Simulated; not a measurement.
# CeSi2Cr2C, PBE: a self-consistent calculation at fixed positions

Program: an electronic-structure code (development build), plane waves with its own PAW datasets. The cell is a slab in vacuum. It was generated, and needn't be a real material.

## Input

Lengths are in Å, energies in eV and positions fractional. Keys for the starting density, mixing and convergence are left out.

```yaml
crystal:
  lattice:
    - [4.027478, 0.0, 0.0]
    - [-0.027285, -9.680784, 0.0]
    - [0.0, 0.0, 13.797991]
  atoms:
    - { symbol: Ce, position: [0.003299, 0.908563, 0.04573] }
    - { symbol: Si, position: [0.516232, 0.141616, 0.024973] }
    - { symbol: Si, position: [0.523702, 0.665796, 0.062384] }
    - { symbol: Cr, position: [0.493231, 0.415695, 0.04281] }
    - { symbol: Cr, position: [0.990832, 0.221239, 0.132326] }
    - { symbol: C, position: [0.041445, 0.403644, 0.047693] }
kpoints:
  mp_grid: { grid: [5, 2, 1], shift: [0.5, 0.5, 0.0] }
magnetization:
  spin_polarized: false
scf:
  occupations: { method: fermi_dirac }
  lower_state_search: "off"
hamiltonian:
  pseudopotentials: { kind: paw }
  xc: pbe
basis:
  ecutwfc: 420
```

## Result

- Free energy: -14844.1772 eV per cell, -2474.0295 eV per atom (its zero depends on the PAW datasets)
- Energy extrapolated to zero smearing: -14843.8771 eV per cell
- Valence electrons: 52
- k-points at the start of the run: 5
- Spin: not polarised

Electrons near each atom are the smooth valence density's integral over a sphere (radii in Å: Ce 1.40, Si 1.40, Cr 1.40, C 1.06). The spheres may overlap, only waves up to 11 Å⁻¹ are summed, and the values aren't ionic charges.

| Atom | Electrons |
|---|---|
| Ce 1 | 9.28 |
| Si 2 | 3.12 |
| Si 3 | 2.98 |
| Cr 4 | 13.52 |
| Cr 5 | 13.03 |
| C 6 | 3.60 |

Long-wave Fourier components of the smooth valence density, as its integral over the cell times exp(-iG·r), in electrons:

| h k l | d, Å | Re | Im |
|---|---|---|---|
| 0 0 1 | 13.798 | 44.3 | -20.1 |
| 0 1 0 | 9.681 | -2.98 | -16.0 |
| 0 1 1 | 7.925 | -13.1 | -11.6 |
| 0 1 -1 | 7.925 | 5.96 | -11.8 |
| 0 0 2 | 6.899 | 26.4 | -30.0 |
| 0 1 2 | 5.618 | -17.3 | -1.07 |
| 0 1 -2 | 5.618 | 8.02 | -3.52 |
| 0 2 0 | 4.840 | -2.42 | 11.4 |
| 0 0 3 | 4.599 | 8.88 | -27.3 |
| 0 2 1 | 4.567 | 2.09 | 17.6 |
| 0 2 -1 | 4.567 | -0.63 | 6.40 |
| 0 1 3 | 4.154 | -13.4 | 8.92 |
| 0 1 -3 | 4.154 | 3.33 | 2.16 |
| 1 0 0 | 4.027 | 5.42 | -0.29 |

This state isn't known to be the ground state.
